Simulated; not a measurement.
# AlO2Cu, r2SCAN +U with spin-orbit coupling: a self-consistent calculation at fixed positions

Program: an electronic-structure code (development build), plane waves with its own PAW datasets. The cell matches entry 1537362 of the Crystallography Open Database, at 0.980 times its volume per atom.

## Input

Lengths are in Å, energies in eV and positions fractional. Keys for the starting density, mixing and convergence are left out.

```yaml
crystal:
  lattice:
    - [0.0, -1.465512, 2.436557]
    - [0.690271, -1.292761, -2.436557]
    - [5.165778, 1.292761, 2.436557]
  atoms:
    - { symbol: Al, position: [0.5, 0.5, 0.5] }
    - { symbol: O, position: [0.88, 0.12, 0.36] }
    - { symbol: O, position: [0.12, 0.88, 0.64] }
    - { symbol: Cu, position: [0.0, 0.0, 0.0], spin: 1, spin_axis: [0.88213, 0.22076, 0.41608] }
kpoints:
  mp_grid: { grid: [7, 7, 3], shift: [0.5, 0.5, 0.5] }
magnetization:
  noncollinear: true
  spin_orbit: true
scf:
  occupations: { method: fermi_dirac }
hamiltonian:
  pseudopotentials: { kind: paw_fr }
  xc: r2scan
  hubbard:
    projectors: all-electron-ortho-atomic
    sites: [{ species: Cu, l: d, u_eff: 6.04 }]
basis:
  ecutwfc: 500
```

## Result

- Free energy: -8309.2291 eV per cell, -2077.3073 eV per atom (its zero depends on the PAW datasets)
- Energy extrapolated to zero smearing: -8309.2291 eV per cell
- Valence electrons: 34
- k-points at the start of the run: 74
- Spin: spinor wavefunctions, with every site's spin moment under 0.01 μB

Electrons near each atom are the smooth valence density's integral over a sphere (radii in Å: Al 1.40, O 0.95, Cu 1.40). The spheres may overlap, only waves up to 11 Å⁻¹ are summed, and the values aren't ionic charges.

| Atom | Electrons |
|---|---|
| Al 1 | 5.01 |
| O 2 | 5.96 |
| O 3 | 5.96 |
| Cu 4 | 18.50 |

Eigenvalues of the Hubbard occupation matrices (spin and orbital together):

- Cu 4 3d: 0.92 0.92 0.99 0.99 0.99 0.99 1.00 1.00 1.00 1.00

Long-wave Fourier components of the smooth valence density, as its integral over the cell times exp(-iG·r), in electrons:

| h k l | d, Å | Re | Im |
|---|---|---|---|
| 0 0 1 | 5.621 | 8.44 | 0.00 |
| 0 0 2 | 2.811 | 12.9 | 0.00 |
| 1 0 0 | 2.437 | 18.7 | 0.00 |
| 0 1 0 | 2.437 | 18.7 | 0.00 |
| 1 -1 1 | 2.437 | 18.7 | 0.00 |
| 1 0 1 | 2.364 | 13.4 | 0.00 |
| 0 1 -1 | 2.364 | 13.4 | 0.00 |
| 1 -1 0 | 2.364 | 13.4 | 0.00 |
| 1 0 -1 | 2.126 | 5.35 | 0.00 |
| 0 1 1 | 2.126 | 5.35 | 0.00 |
| 1 -1 2 | 2.126 | 5.35 | 0.00 |
| 1 0 2 | 1.989 | 6.55 | 0.00 |
| 0 1 -2 | 1.989 | 6.55 | 0.00 |
| 1 -1 -1 | 1.989 | 6.55 | 0.00 |

This state isn't known to be the ground state.
